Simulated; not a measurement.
# Fe2In4S8, PBE +U: a self-consistent calculation at fixed positions

Program: an electronic-structure code (development build), plane waves with its own PAW datasets. The cell is a slab in vacuum. It was generated, and needn't be a real material.

## Input

Lengths are in Å, energies in eV and positions fractional. Keys for the starting density, mixing and convergence are left out.

```yaml
crystal:
  lattice:
    - [7.544253, 0.0, 0.0]
    - [3.893919, 6.759418, 0.0]
    - [0.0, 0.0, 15.662413]
  atoms:
    - { symbol: Fe, position: [0.011818, 0.033839, 0.023351], spin: 4.0 }
    - { symbol: Fe, position: [0.373559, 0.355808, 0.125257], spin: -4.0 }
    - { symbol: In, position: [0.380457, 0.85401, 0.270699] }
    - { symbol: In, position: [0.707669, 0.689912, 0.070704] }
    - { symbol: In, position: [0.892735, 0.855042, 0.276136] }
    - { symbol: In, position: [0.895864, 0.352083, 0.268494] }
    - { symbol: S, position: [0.029398, 0.531567, 0.177691] }
    - { symbol: S, position: [0.041961, 0.01296, 0.178921] }
    - { symbol: S, position: [0.56735, 0.521225, 0.173439] }
    - { symbol: S, position: [0.204094, 0.726932, 0.367288] }
    - { symbol: S, position: [0.730006, 0.684879, 0.354482] }
    - { symbol: S, position: [0.747801, 0.174924, 0.374289] }
    - { symbol: S, position: [0.560165, 0.995804, 0.173115] }
    - { symbol: S, position: [0.213736, 0.170079, 0.358175] }
kpoints:
  mp_grid: { grid: [3, 3, 1], shift: [0.5, 0.0, 0.0] }
magnetization:
  spin_polarized: true
scf:
  occupations: { method: fermi_dirac }
hamiltonian:
  pseudopotentials: { kind: paw }
  xc: pbe
  hubbard:
    projectors: all-electron-ortho-atomic
    sites: [{ species: Fe, l: d, u_eff: 4.36 }]
basis:
  ecutwfc: 420
```

## Result

- Free energy: -38563.5815 eV per cell, -2754.5415 eV per atom (its zero depends on the PAW datasets)
- Energy extrapolated to zero smearing: -38563.4691 eV per cell
- Valence electrons: 132
- k-points at the start of the run: 5
- Spin: collinear
- Total spin moment of the cell: about -2.4 μB

Electrons near each atom are the smooth valence density's integral over a sphere (radii in Å: Fe 1.40, In 1.40, S 1.32). The spheres may overlap, only waves up to 11 Å⁻¹ are summed, and the values aren't ionic charges. The spin moments are the program's own, from other spheres that don't overlap.

| Atom | Electrons | Spin moment, μB |
|---|---|---|
| Fe 1 | 14.90 | 2.83 |
| Fe 2 | 14.87 | -3.50 |
| In 3 | 11.46 | 0.00 |
| In 4 | 11.35 | 0.04 |
| In 5 | 11.48 | 0.00 |
| In 6 | 11.45 | 0.00 |
| S 7 | 5.36 | 0.00 |
| S 8 | 5.32 | -0.04 |
| S 9 | 5.31 | 0.01 |
| S 10 | 5.13 | -0.39 |
| S 11 | 5.24 | 0.00 |
| S 12 | 5.00 | -0.54 |
| S 13 | 5.30 | 0.01 |
| S 14 | 5.11 | -0.39 |

Long-wave Fourier components of the smooth valence density, as its integral over the cell times exp(-iG·r), in electrons:

| h k l | d, Å | Re | Im |
|---|---|---|---|
| 0 0 1 | 15.662 | 27.8 | -95.0 |
| 0 0 2 | 7.831 | -27.8 | -15.2 |
| 0 1 0 | 6.759 | 10.3 | 7.06 |
| 1 1 0 | 6.638 | 4.65 | -9.99 |
| 1 0 0 | 6.537 | 13.3 | 7.67 |
| 0 1 1 | 6.206 | 7.83 | -5.14 |
| 0 1 -1 | 6.206 | -5.00 | -0.38 |
| 1 1 1 | 6.112 | -3.56 | 3.23 |
| 1 1 -1 | 6.112 | 9.18 | -0.95 |
| 1 0 1 | 6.033 | 6.57 | -3.91 |
| 1 0 -1 | 6.033 | -2.81 | 5.98 |
| 0 0 3 | 5.221 | 14.6 | -4.10 |
| 0 1 2 | 5.117 | -2.21 | 5.82 |
| 0 1 -2 | 5.117 | 11.2 | -16.9 |

This state isn't known to be the ground state.
